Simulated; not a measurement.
# O6PtNa2H6, PBE: a self-consistent calculation at fixed positions

Program: an electronic-structure code (development build), plane waves with its own PAW datasets. The cell is disordered. It was generated, and needn't be a real material.

## Input

Lengths are in Å, energies in eV and positions fractional. Keys for the starting density, mixing and convergence are left out.

```yaml
crystal:
  lattice:
    - [5.470767, 0.480789, -0.14863]
    - [-0.66656, 6.038656, 0.806112]
    - [0.783684, -0.683462, 4.631678]
  atoms:
    - { symbol: O, position: [0.319781, 0.30984, 0.374943] }
    - { symbol: O, position: [0.783846, 0.221888, 0.967964] }
    - { symbol: O, position: [0.594974, 0.8417, 0.112256] }
    - { symbol: O, position: [0.506866, 0.521726, 0.147248] }
    - { symbol: O, position: [0.908406, 0.930126, 0.933893] }
    - { symbol: O, position: [0.499003, 0.556322, 0.677885] }
    - { symbol: Pt, position: [0.994345, 0.555688, 0.847105] }
    - { symbol: Na, position: [0.891505, 0.089077, 0.442658] }
    - { symbol: Na, position: [0.341381, 0.1281, 0.864112] }
    - { symbol: H, position: [0.881852, 0.684811, 0.369332] }
    - { symbol: H, position: [0.760864, 0.409356, 0.227396] }
    - { symbol: H, position: [0.625844, 0.711617, 0.406852] }
    - { symbol: H, position: [0.454202, 0.961329, 0.40277] }
    - { symbol: H, position: [0.135866, 0.834661, 0.127345] }
    - { symbol: H, position: [0.771454, 0.498024, 0.500077] }
kpoints:
  mp_grid: { grid: [4, 3, 4], shift: [0.5, 0.0, 0.0] }
magnetization:
  spin_polarized: false
scf:
  occupations: { method: fermi_dirac }
  lower_state_search: "off"
hamiltonian:
  pseudopotentials: { kind: paw }
  xc: pbe
basis:
  ecutwfc: 420
```

## Result

- Free energy: -18970.2095 eV per cell, -1264.6806 eV per atom (its zero depends on the PAW datasets)
- Energy extrapolated to zero smearing: -18970.0831 eV per cell
- Valence electrons: 78
- k-points at the start of the run: 24
- Spin: not polarised

Electrons near each atom are the smooth valence density's integral over a sphere (radii in Å: O 0.95, Pt 1.40, Na 1.40, H 0.66). The spheres may overlap, only waves up to 11 Å⁻¹ are summed, and the values aren't ionic charges.

| Atom | Electrons |
|---|---|
| O 1 | 5.28 |
| O 2 | 5.36 |
| O 3 | 5.27 |
| O 4 | 5.22 |
| O 5 | 5.33 |
| O 6 | 5.26 |
| Pt 7 | 16.47 |
| Na 8 | 8.24 |
| Na 9 | 8.21 |
| H 10 | 0.51 |
| H 11 | 0.47 |
| H 12 | 0.44 |
| H 13 | 0.46 |
| H 14 | 0.45 |
| H 15 | 0.51 |

Long-wave Fourier components of the smooth valence density, as its integral over the cell times exp(-iG·r), in electrons:

| h k l | d, Å | Re | Im |
|---|---|---|---|
| 0 1 0 | 6.124 | -6.98 | -3.70 |
| 1 0 0 | 5.449 | 4.97 | 7.33 |
| 0 0 1 | 4.708 | 15.3 | 8.68 |
| 1 -1 0 | 4.116 | 6.17 | 1.99 |
| 1 1 0 | 4.027 | -4.06 | 5.12 |
| 1 0 1 | 3.805 | 6.01 | 14.0 |
| 0 1 -1 | 3.785 | 0.25 | 12.0 |
| 0 1 1 | 3.682 | -2.77 | -1.79 |
| 1 0 -1 | 3.361 | -0.92 | -7.11 |
| 1 -1 1 | 3.289 | 0.94 | -17.2 |
| 1 1 1 | 3.178 | -10.6 | -7.60 |
| 0 2 0 | 3.062 | 12.2 | -14.5 |
| 1 1 -1 | 2.955 | -6.86 | 9.62 |
| 1 -1 -1 | 2.938 | -19.3 | 2.22 |

This state isn't known to be the ground state.
